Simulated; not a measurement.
# Zn2P2Ca, PBE: a self-consistent calculation at fixed positions

Program: an electronic-structure code (development build), plane waves with its own PAW datasets. The cell matches entry 7221217 of the Crystallography Open Database, at 1.024 times its volume per atom.

## Input

Lengths are in Å, energies in eV and positions fractional. Keys for the starting density, mixing and convergence are left out.

```yaml
crystal:
  lattice:
    - [2.034808, 3.524391, 0.0]
    - [-2.034808, 3.524391, 0.0]
    - [0.0, 0.0, 6.889524]
  atoms:
    - { symbol: Zn, position: [0.3333, 0.3334, 0.6318] }
    - { symbol: Zn, position: [0.6667, 0.6666, 0.3682] }
    - { symbol: P, position: [0.3333, 0.3334, 0.2606] }
    - { symbol: P, position: [0.6667, 0.6666, 0.7394] }
    - { symbol: Ca, position: [0.0, 0.0, 0.0] }
kpoints:
  mp_grid: { grid: [5, 5, 3], shift: [0.0, 0.0, 0.0] }
magnetization:
  spin_polarized: false
scf:
  occupations: { method: fermi_dirac }
  lower_state_search: "off"
hamiltonian:
  pseudopotentials: { kind: paw }
  xc: pbe
basis:
  ecutwfc: 420
```

## Result

- Free energy: -9969.8293 eV per cell, -1993.9659 eV per atom (its zero depends on the PAW datasets)
- Energy extrapolated to zero smearing: -9969.8287 eV per cell
- Valence electrons: 44
- k-points at the start of the run: 24
- Spin: not polarised

Electrons near each atom are the smooth valence density's integral over a sphere (radii in Å: Zn 1.40, P 1.39, Ca 1.40). The spheres may overlap, only waves up to 11 Å⁻¹ are summed, and the values aren't ionic charges.

| Atom | Electrons |
|---|---|
| Zn 1 | 11.32 |
| Zn 2 | 11.32 |
| P 3 | 4.63 |
| P 4 | 4.63 |
| Ca 5 | 8.46 |

Long-wave Fourier components of the smooth valence density, as its integral over the cell times exp(-iG·r), in electrons:

| h k l | d, Å | Re | Im |
|---|---|---|---|
| 0 0 1 | 6.889 | -6.84 | 0.00 |
| 1 1 0 | 3.524 | -5.26 | 0.00 |
| 1 0 0 | 3.524 | -5.26 | 0.00 |
| 0 1 0 | 3.524 | -5.27 | 0.00 |
| 0 0 2 | 3.445 | -0.05 | 0.00 |
| 1 1 1 | 3.138 | 4.22 | 0.00 |
| 1 1 -1 | 3.138 | 19.3 | 0.00 |
| 1 0 1 | 3.138 | 19.3 | 0.00 |
| 1 0 -1 | 3.138 | 4.22 | 0.00 |
| 0 1 1 | 3.138 | 19.3 | 0.00 |
| 0 1 -1 | 3.138 | 4.23 | 0.00 |
| 1 0 2 | 2.463 | -6.34 | 0.00 |
| 1 0 -2 | 2.463 | 19.0 | 0.00 |
| 1 1 2 | 2.463 | 19.0 | 0.00 |

This state isn't known to be the ground state.
